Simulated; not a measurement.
# Ga2F12VIr, a composed functional: a self-consistent calculation at fixed positions

Program: an electronic-structure code (development build), plane waves with its own PAW datasets. The cell is a stack of two films. It was generated, and needn't be a real material.

## Input

Lengths are in Å, energies in eV and positions fractional. Keys for the starting density, mixing and convergence are left out.

```yaml
crystal:
  lattice:
    - [5.260102, 0.021169, 0.047068]
    - [-2.476554, -4.594785, -0.02913]
    - [0.080168, 0.014014, 8.88258]
  atoms:
    - { symbol: Ga, position: [0.857936, 0.213699, 0.406555] }
    - { symbol: Ga, position: [0.127082, 0.78932, 0.206145] }
    - { symbol: F, position: [0.931252, 0.740277, 0.031982] }
    - { symbol: F, position: [0.398278, 0.668518, 0.138621] }
    - { symbol: F, position: [0.91992, 0.551484, 0.301946] }
    - { symbol: F, position: [0.467914, 0.990074, 0.380031] }
    - { symbol: F, position: [0.931866, 0.086384, 0.268514] }
    - { symbol: F, position: [0.451175, 0.138359, 0.086347] }
    - { symbol: V, position: [0.80219, 0.381054, 0.630552] }
    - { symbol: Ir, position: [0.217989, 0.060375, 0.92045] }
    - { symbol: F, position: [0.109021, 0.625575, 0.520494] }
    - { symbol: F, position: [0.054182, 0.187383, 0.690135] }
    - { symbol: F, position: [0.926946, 0.621671, 0.801907] }
    - { symbol: F, position: [0.474579, 0.086316, 0.782643] }
    - { symbol: F, position: [0.579628, 0.578338, 0.5987] }
    - { symbol: F, position: [0.363381, 0.409855, 0.942681] }
kpoints:
  mp_grid: { grid: [4, 4, 2], shift: [0.5, 0.0, 0.0] }
magnetization:
  spin_polarized: false
scf:
  occupations: { method: fermi_dirac }
  lower_state_search: "off"
hamiltonian:
  pseudopotentials: { kind: paw }
  xc: { exchange: { b88: 0.55, rpbe: 0.45 }, correlation: lda }
basis:
  ecutwfc: 420
```

## Result

- Free energy: -32465.7382 eV per cell, -2029.1086 eV per atom (its zero depends on the PAW datasets)
- Energy extrapolated to zero smearing: -32465.5915 eV per cell
- Valence electrons: 140
- k-points at the start of the run: 16
- Spin: not polarised

Electrons near each atom are the smooth valence density's integral over a sphere (radii in Å: Ga 1.40, F 0.96, V 1.40, Ir 1.40). The spheres may overlap, only waves up to 11 Å⁻¹ are summed, and the values aren't ionic charges.

| Atom | Electrons |
|---|---|
| Ga 1 | 14.47 |
| Ga 2 | 14.55 |
| F 3 | 6.83 |
| F 4 | 6.73 |
| F 5 | 7.11 |
| F 6 | 6.76 |
| F 7 | 6.97 |
| F 8 | 6.80 |
| V 9 | 12.97 |
| Ir 10 | 17.62 |
| F 11 | 6.77 |
| F 12 | 6.67 |
| F 13 | 6.74 |
| F 14 | 6.87 |
| F 15 | 6.66 |
| F 16 | 7.03 |

Long-wave Fourier components of the smooth valence density, as its integral over the cell times exp(-iG·r), in electrons:

| h k l | d, Å | Re | Im |
|---|---|---|---|
| 0 0 1 | 8.882 | 2.72 | -3.33 |
| 1 0 0 | 4.620 | 20.1 | -7.01 |
| 0 1 0 | 4.585 | 3.63 | -6.17 |
| 1 -1 0 | 4.504 | -18.5 | -25.7 |
| 0 0 2 | 4.441 | -4.10 | 0.63 |
| 1 0 1 | 4.123 | -11.6 | -35.5 |
| 0 1 -1 | 4.079 | -2.08 | 19.1 |
| 1 0 -1 | 4.075 | -8.24 | -22.0 |
| 0 1 1 | 4.069 | 30.1 | 0.14 |
| 1 -1 1 | 4.045 | 33.6 | -7.96 |
| 1 -1 -1 | 3.990 | 14.0 | -35.4 |
| 1 0 2 | 3.225 | -8.09 | -0.45 |
| 0 1 -2 | 3.195 | -19.2 | -22.2 |
| 1 -1 2 | 3.189 | 8.79 | -1.08 |

This state isn't known to be the ground state.
